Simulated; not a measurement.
# Cd2Ti2O6, PBE: a self-consistent calculation at fixed positions

Program: an electronic-structure code (development build), plane waves with its own PAW datasets. The cell matches entry 1010027 of the Crystallography Open Database, at 0.964 times its volume per atom.

## Input

Lengths are in Å, energies in eV and positions fractional. Keys for the starting density, mixing and convergence are left out.

```yaml
crystal:
  lattice:
    - [5.74977978, 0.0, 0.0]
    - [3.41202997, 4.6279602, 0.0]
    - [3.41202997, 1.72354095, 4.29504598]
  atoms:
    - { symbol: Cd, position: [0.342, 0.342, 0.342] }
    - { symbol: Cd, position: [0.658, 0.658, 0.658] }
    - { symbol: Ti, position: [0.156, 0.156, 0.156], spin: 1.0 }
    - { symbol: Ti, position: [0.844, 0.844, 0.844], spin: 1.0 }
    - { symbol: O, position: [0.54, 0.97, 0.26] }
    - { symbol: O, position: [0.26, 0.54, 0.97] }
    - { symbol: O, position: [0.97, 0.26, 0.54] }
    - { symbol: O, position: [0.46, 0.03, 0.74] }
    - { symbol: O, position: [0.74, 0.46, 0.03] }
    - { symbol: O, position: [0.03, 0.74, 0.46] }
kpoints:
  mp_grid: { grid: [4, 4, 4], shift: [0.0, 0.0, 0.0] }
magnetization:
  spin_polarized: true
scf:
  occupations: { method: tetrahedron }
hamiltonian:
  pseudopotentials: { kind: paw }
  xc: pbe
basis:
  ecutwfc: 420
```

## Result

- Free energy: -24911.1657 eV per cell, -2491.1166 eV per atom (its zero depends on the PAW datasets)
- Valence electrons: 100
- k-points at the start of the run: 14
- Spin: collinear, with every site's spin moment under 0.01 μB

Electrons near each atom are the smooth valence density's integral over a sphere (radii in Å: Cd 1.40, Ti 1.40, O 0.95). The spheres may overlap, only waves up to 11 Å⁻¹ are summed, and the values aren't ionic charges.

| Atom | Electrons |
|---|---|
| Cd 1 | 19.84 |
| Cd 2 | 19.84 |
| Ti 3 | 10.99 |
| Ti 4 | 10.99 |
| O 5 | 5.74 |
| O 6 | 5.74 |
| O 7 | 5.74 |
| O 8 | 5.74 |
| O 9 | 5.74 |
| O 10 | 5.74 |

Long-wave Fourier components of the smooth valence density, as its integral over the cell times exp(-iG·r), in electrons:

| h k l | d, Å | Re | Im |
|---|---|---|---|
| 1 1 1 | 4.909 | 18.8 | 0.00 |
| 0 0 1 | 4.295 | -8.22 | 0.00 |
| 0 1 0 | 4.295 | -8.22 | 0.00 |
| 1 0 0 | 4.295 | -8.22 | 0.00 |
| 1 0 1 | 3.834 | -24.5 | 0.00 |
| 1 1 0 | 3.834 | -24.5 | 0.00 |
| 0 1 1 | 3.834 | -24.5 | 0.00 |
| 1 1 2 | 2.847 | -22.4 | 0.00 |
| 1 2 1 | 2.847 | -22.4 | 0.00 |
| 2 1 1 | 2.847 | -22.4 | 0.00 |
| 0 1 -1 | 2.592 | 26.1 | 0.00 |
| 1 0 -1 | 2.592 | 26.1 | 0.00 |
| 1 -1 0 | 2.592 | 26.1 | 0.00 |
| 1 2 2 | 2.463 | -4.11 | 0.00 |

This state isn't known to be the ground state.
